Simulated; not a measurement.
# Hf10Ga6, r2SCAN: a self-consistent calculation at fixed positions

Program: an electronic-structure code (development build), plane waves with its own PAW datasets. The cell is strained, with displaced atoms. It was generated, and needn't be a real material.

## Input

Lengths are in Å, energies in eV and positions fractional. Keys for the starting density, mixing and convergence are left out.

```yaml
crystal:
  lattice:
    - [4.041453, 6.888533, 0.2424]
    - [-4.023156, 6.877969, 0.21986]
    - [0.016071, 0.190293, 5.686145]
  atoms:
    - { symbol: Hf, position: [0.340553, 0.312257, 0.010736] }
    - { symbol: Hf, position: [0.654115, 0.672406, 0.52644] }
    - { symbol: Hf, position: [0.669639, 0.653691, 0.000158] }
    - { symbol: Hf, position: [0.325722, 0.345433, 0.509904] }
    - { symbol: Ga, position: [0.61863, 0.399419, 0.252136] }
    - { symbol: Ga, position: [0.616337, 0.987333, 0.748935] }
    - { symbol: Ga, position: [0.003567, 0.605769, 0.260024] }
    - { symbol: Ga, position: [0.382434, 0.617386, 0.752859] }
    - { symbol: Ga, position: [0.379154, 0.012748, 0.270998] }
    - { symbol: Ga, position: [0.010108, 0.383302, 0.754969] }
    - { symbol: Hf, position: [0.254294, 0.730219, 0.259589] }
    - { symbol: Hf, position: [0.239313, 0.002565, 0.743532] }
    - { symbol: Hf, position: [0.990156, 0.250972, 0.250097] }
    - { symbol: Hf, position: [0.767468, 0.239122, 0.752782] }
    - { symbol: Hf, position: [0.747421, 0.013657, 0.250164] }
    - { symbol: Hf, position: [0.989187, 0.763093, 0.750957] }
kpoints:
  mp_grid: { grid: [3, 3, 3], shift: [0.5, 0.0, 0.0] }
magnetization:
  spin_polarized: false
scf:
  occupations: { method: fermi_dirac }
  lower_state_search: "off"
hamiltonian:
  pseudopotentials: { kind: paw }
  xc: r2scan
basis:
  ecutwfc: 500
```

## Result

- Free energy: -180079.2368 eV per cell, -11254.9523 eV per atom (its zero depends on the PAW datasets)
- Energy extrapolated to zero smearing: -180079.0739 eV per cell
- Valence electrons: 338
- k-points at the start of the run: 14
- Spin: not polarised

Electrons near each atom are the smooth valence density's integral over a sphere (radii in Å: Hf 1.40, Ga 1.40). The spheres may overlap, only waves up to 11 Å⁻¹ are summed, and the values aren't ionic charges.

| Atom | Electrons |
|---|---|
| Hf 1 | 24.04 |
| Hf 2 | 24.07 |
| Hf 3 | 24.08 |
| Hf 4 | 24.06 |
| Ga 5 | 12.51 |
| Ga 6 | 12.44 |
| Ga 7 | 12.38 |
| Ga 8 | 12.43 |
| Ga 9 | 12.40 |
| Ga 10 | 12.46 |
| Hf 11 | 23.85 |
| Hf 12 | 23.84 |
| Hf 13 | 23.86 |
| Hf 14 | 23.84 |
| Hf 15 | 23.78 |
| Hf 16 | 23.84 |

Long-wave Fourier components of the smooth valence density, as its integral over the cell times exp(-iG·r), in electrons:

| h k l | d, Å | Re | Im |
|---|---|---|---|
| 1 0 0 | 6.963 | -9.46 | 1.01 |
| 0 1 0 | 6.948 | -12.3 | -3.35 |
| 1 1 0 | 6.872 | -8.24 | -2.11 |
| 0 0 1 | 5.676 | -3.43 | 3.81 |
| 1 1 1 | 4.528 | 3.75 | -3.60 |
| 1 0 1 | 4.485 | -1.75 | 8.09 |
| 0 1 1 | 4.460 | -6.82 | 0.56 |
| 0 1 -1 | 4.335 | 6.14 | -10.4 |
| 1 0 -1 | 4.319 | 3.18 | 2.99 |
| 1 1 -1 | 4.239 | -6.18 | 2.19 |
| 1 -1 0 | 4.032 | 15.1 | 7.24 |
| 2 1 0 | 3.987 | 18.8 | 5.09 |
| 1 2 0 | 3.979 | 9.70 | 7.33 |
| 2 0 0 | 3.481 | -50.7 | 4.16 |

This state isn't known to be the ground state.
